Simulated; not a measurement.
# Ho2, PBE0: a self-consistent calculation at fixed positions

Program: an electronic-structure code (development build), plane waves with its own PAW datasets. The cell matches entry 9010994 of the Crystallography Open Database, at 1.016 times its volume per atom.

## Input

Lengths are in Å, energies in eV and positions fractional. Keys for the starting density, mixing and convergence are left out.

```yaml
crystal:
  lattice:
    - [1.798255, 3.114666, 0.0]
    - [-1.798255, 3.114666, 0.0]
    - [0.0, 0.0, 5.645956]
  atoms:
    - { symbol: Ho, position: [0.33333, 0.33334, 0.25] }
    - { symbol: Ho, position: [0.66666, 0.66667, 0.75] }
kpoints:
  mp_grid: { grid: [4, 4, 2], shift: [0, 0, 0] }
magnetization:
  spin_polarized: false
scf:
  occupations: { method: fermi_dirac }
hamiltonian:
  pseudopotentials: { kind: paw }
  xc: pbe0
basis:
  ecutwfc: 420
```

## Result

The hybrid ran on the mesh above. Its free energy and density were then corrected to a 6×6×3 mesh, by adding the change that a PBE run showed between the two meshes.

- Free energy: -22625.4049 eV per cell, -11312.7025 eV per atom (its zero depends on the PAW datasets)
- Valence electrons: 42
- Spin: not polarised

Electrons near each atom are the smooth valence density's integral over a sphere (radii in Å: Ho 1.40). The spheres may overlap, only waves up to 11 Å⁻¹ are summed, and the values aren't ionic charges.

| Atom | Electrons |
|---|---|
| Ho 1 | 18.80 |
| Ho 2 | 18.80 |

Long-wave Fourier components of the smooth valence density, as its integral over the cell times exp(-iG·r), in electrons:

| h k l | d, Å | Re | Im |
|---|---|---|---|
| 0 1 0 | 3.115 | -13.7 | -0.01 |
| 1 0 0 | 3.115 | -13.7 | -0.02 |
| 1 1 0 | 3.115 | -13.7 | 0.01 |
| 0 0 2 | 2.823 | -25.6 | 0.02 |
| 1 0 1 | 2.727 | -21.7 | -0.02 |
| 1 0 -1 | 2.727 | 21.8 | 0.02 |
| 0 1 1 | 2.727 | -21.7 | -0.02 |
| 0 1 -1 | 2.727 | 21.8 | 0.02 |
| 1 1 1 | 2.727 | 21.8 | -0.02 |
| 1 1 -1 | 2.727 | -21.7 | 0.02 |
| 1 0 2 | 2.092 | 9.95 | 0.01 |
| 1 0 -2 | 2.092 | 9.98 | 0.00 |
| 0 1 2 | 2.092 | 9.97 | 0.02 |
| 0 1 -2 | 2.092 | 9.99 | 0.02 |

A later search on this cell and these settings reached a state 634 meV per atom lower, so the state above isn't the ground state.
